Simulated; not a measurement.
# I4Sn8, a composed functional: a self-consistent calculation at fixed positions

Program: an electronic-structure code (development build), plane waves with its own PAW datasets. The cell is a known structure type with other elements put in, at an estimated volume. It was generated, and needn't be a real material.

## Input

Lengths are in Å, energies in eV and positions fractional. Keys for the starting density, mixing and convergence are left out.

```yaml
crystal:
  lattice:
    - [0.0, 4.663979, 0.0]
    - [4.663979, 0.0, 0.0]
    - [2.331989, 2.331989, -17.099602]
  atoms:
    - { symbol: I, position: [0.4516, 0.2016, 0.5968] }
    - { symbol: I, position: [0.2016, 0.4516, 0.0968] }
    - { symbol: I, position: [0.5484, 0.7984, 0.4032] }
    - { symbol: I, position: [0.7984, 0.5484, 0.9032] }
    - { symbol: Sn, position: [0.2832, 0.0332, 0.9336] }
    - { symbol: Sn, position: [0.0332, 0.2832, 0.4336] }
    - { symbol: Sn, position: [0.7168, 0.9668, 0.0664] }
    - { symbol: Sn, position: [0.9668, 0.7168, 0.5664] }
    - { symbol: Sn, position: [0.625, 0.375, 0.25] }
    - { symbol: Sn, position: [0.375, 0.625, 0.75] }
    - { symbol: Sn, position: [0.875, 0.125, 0.75] }
    - { symbol: Sn, position: [0.125, 0.875, 0.25] }
kpoints:
  mp_grid: { grid: [4, 4, 1], shift: [0.0, 0.0, 0.0] }
magnetization:
  spin_polarized: false
scf:
  occupations: { method: gaussian, width: 0.0136 }
  lower_state_search: "off"
hamiltonian:
  pseudopotentials: { kind: paw }
  xc: { exchange: r2scan, correlation: pbe }
basis:
  ecutwfc: 500
```

## Result

- Free energy: -78412.2819 eV per cell, -6534.3568 eV per atom (its zero depends on the PAW datasets)
- Energy extrapolated to zero smearing: -78412.2813 eV per cell
- Valence electrons: 180
- k-points at the start of the run: 7
- Spin: not polarised

Electrons near each atom are the smooth valence density's integral over a sphere (radii in Å: I 1.40, Sn 1.40). The spheres may overlap, only waves up to 11 Å⁻¹ are summed, and the values aren't ionic charges.

| Atom | Electrons |
|---|---|
| I 1 | 15.07 |
| I 2 | 15.07 |
| I 3 | 15.07 |
| I 4 | 15.07 |
| Sn 5 | 12.02 |
| Sn 6 | 12.02 |
| Sn 7 | 12.02 |
| Sn 8 | 12.02 |
| Sn 9 | 12.00 |
| Sn 10 | 12.00 |
| Sn 11 | 12.00 |
| Sn 12 | 12.00 |

Long-wave Fourier components of the smooth valence density, as its integral over the cell times exp(-iG·r), in electrons:

| h k l | d, Å | Re | Im |
|---|---|---|---|
| 0 0 2 | 8.550 | 4.91 | 0.00 |
| 0 1 0 | 4.621 | -0.78 | 0.00 |
| 0 1 1 | 4.621 | -0.77 | 0.00 |
| 1 0 0 | 4.621 | -0.78 | 0.00 |
| 1 0 1 | 4.621 | 0.77 | 0.00 |
| 0 1 2 | 4.317 | -7.13 | 0.00 |
| 0 1 -1 | 4.317 | -7.16 | 0.00 |
| 1 0 2 | 4.317 | -7.13 | 0.00 |
| 1 0 -1 | 4.317 | 7.16 | 0.00 |
| 0 0 4 | 4.275 | -1.38 | 0.00 |
| 0 1 3 | 3.853 | 16.0 | 0.00 |
| 1 0 3 | 3.853 | -16.0 | 0.00 |
| 0 1 -2 | 3.853 | 16.0 | 0.00 |
| 1 0 -2 | 3.853 | 16.0 | 0.00 |

This state isn't known to be the ground state.
